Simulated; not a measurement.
# S, PBE: a self-consistent calculation at fixed positions

Program: an electronic-structure code (development build), plane waves with its own PAW datasets. The system is an isolated atom, molecule or cluster in a periodic box.

## Input

Lengths are in Å, energies in eV and positions fractional. Keys for the starting density, mixing and convergence are left out.

```yaml
crystal:
  lattice:
    - [11.677117, 0.0, 0.0]
    - [0.0, 11.769113, 0.0]
    - [0.0, 0.0, 11.956387]
  atoms:
    - { symbol: S, position: [0.156149, 0.325018, 0.659752] }
kpoints:
  mp_grid: { grid: [1, 1, 1], shift: [0.0, 0.0, 0.0] }
magnetization:
  spin_polarized: false
scf:
  occupations: { method: fermi_dirac }
  lower_state_search: "off"
hamiltonian:
  pseudopotentials: { kind: paw }
  xc: pbe
basis:
  ecutwfc: 420
```

## Result

- Free energy: -898.3511 eV per cell, -898.3511 eV per atom (its zero depends on the PAW datasets)
- Energy extrapolated to zero smearing: -898.1601 eV per cell
- Valence electrons: 6
- k-points at the start of the run: 1
- Spin: not polarised

Electrons near each atom are the smooth valence density's integral over a sphere (radii in Å: S 1.32). The spheres may overlap, only waves up to 11 Å⁻¹ are summed, and the values aren't ionic charges.

| Atom | Electrons |
|---|---|
| S 1 | 4.69 |

Long-wave Fourier components of the smooth valence density, as its integral over the cell times exp(-iG·r), in electrons:

| h k l | d, Å | Re | Im |
|---|---|---|---|
| 0 0 1 | 11.956 | -3.04 | 4.77 |
| 0 1 0 | 11.769 | -2.57 | -5.03 |
| 1 0 0 | 11.677 | 3.14 | -4.69 |
| 0 1 1 | 8.387 | 5.31 | 0.51 |
| 0 1 -1 | 8.387 | -2.71 | 4.59 |
| 1 0 1 | 8.354 | 2.14 | 4.87 |
| 1 0 -1 | 8.354 | -5.32 | -0.12 |
| 1 1 0 | 8.289 | -5.28 | -0.63 |
| 1 -1 0 | 8.289 | 2.59 | 4.64 |
| 1 1 1 | 6.812 | 3.18 | -3.89 |
| 1 1 -1 | 6.812 | 2.18 | 4.52 |
| 1 -1 1 | 6.812 | -5.01 | -0.29 |
| 1 -1 -1 | 6.812 | 2.38 | -4.42 |
| 0 0 2 | 5.978 | -2.01 | -4.32 |

This state isn't known to be the ground state.
